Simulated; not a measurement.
# NaO, r2SCAN: a self-consistent calculation at fixed positions

Program: an electronic-structure code (development build), plane waves with its own PAW datasets. The cell is a known structure type with other elements put in, at an estimated volume. It was generated, and needn't be a real material.

## Input

Lengths are in Å, energies in eV and positions fractional. Keys for the starting density, mixing and convergence are left out.

```yaml
crystal:
  lattice:
    - [0.0, 2.347153, 2.347153]
    - [2.347153, 0.0, 2.347153]
    - [2.347153, 2.347153, 0.0]
  atoms:
    - { symbol: Na, position: [0.0, 0.0, 0.0] }
    - { symbol: O, position: [0.5, 0.5, 0.5] }
kpoints:
  mp_grid: { grid: [7, 7, 7], shift: [0.0, 0.0, 0.0] }
magnetization:
  spin_polarized: false
scf:
  occupations: { method: fermi_dirac }
  lower_state_search: "off"
hamiltonian:
  pseudopotentials: { kind: paw }
  xc: r2scan
basis:
  ecutwfc: 500
```

## Result

- Free energy: -2055.7320 eV per cell, -1027.8660 eV per atom (its zero depends on the PAW datasets)
- Energy extrapolated to zero smearing: -2055.6589 eV per cell
- Valence electrons: 15
- k-points at the start of the run: 20
- Spin: not polarised

Electrons near each atom are the smooth valence density's integral over a sphere (radii in Å: Na 1.40, O 0.95). The spheres may overlap, only waves up to 11 Å⁻¹ are summed, and the values aren't ionic charges.

| Atom | Electrons |
|---|---|
| Na 1 | 8.51 |
| O 2 | 5.40 |

Long-wave Fourier components of the smooth valence density, as the integral over the cell of the density times exp(-iG·r), in electrons:

| h k l | d, Å | Re | Im |
|---|---|---|---|
| 0 1 0 | 2.710 | 2.28 | 0.00 |
| 1 0 0 | 2.710 | 2.28 | 0.00 |
| 1 1 1 | 2.710 | 2.28 | 0.00 |
| 0 0 1 | 2.710 | 2.28 | 0.00 |
| 0 1 1 | 2.347 | 9.53 | 0.00 |
| 1 0 1 | 2.347 | 9.53 | 0.00 |
| 1 1 0 | 2.347 | 9.53 | 0.00 |
| 1 -1 0 | 1.660 | 6.66 | 0.00 |
| 1 2 1 | 1.660 | 6.66 | 0.00 |
| 2 1 1 | 1.660 | 6.66 | 0.00 |
| 0 1 -1 | 1.660 | 6.66 | 0.00 |
| 1 0 -1 | 1.660 | 6.66 | 0.00 |
| 1 1 2 | 1.660 | 6.66 | 0.00 |
| 0 2 1 | 1.415 | 2.17 | 0.00 |

This state isn't known to be the ground state.
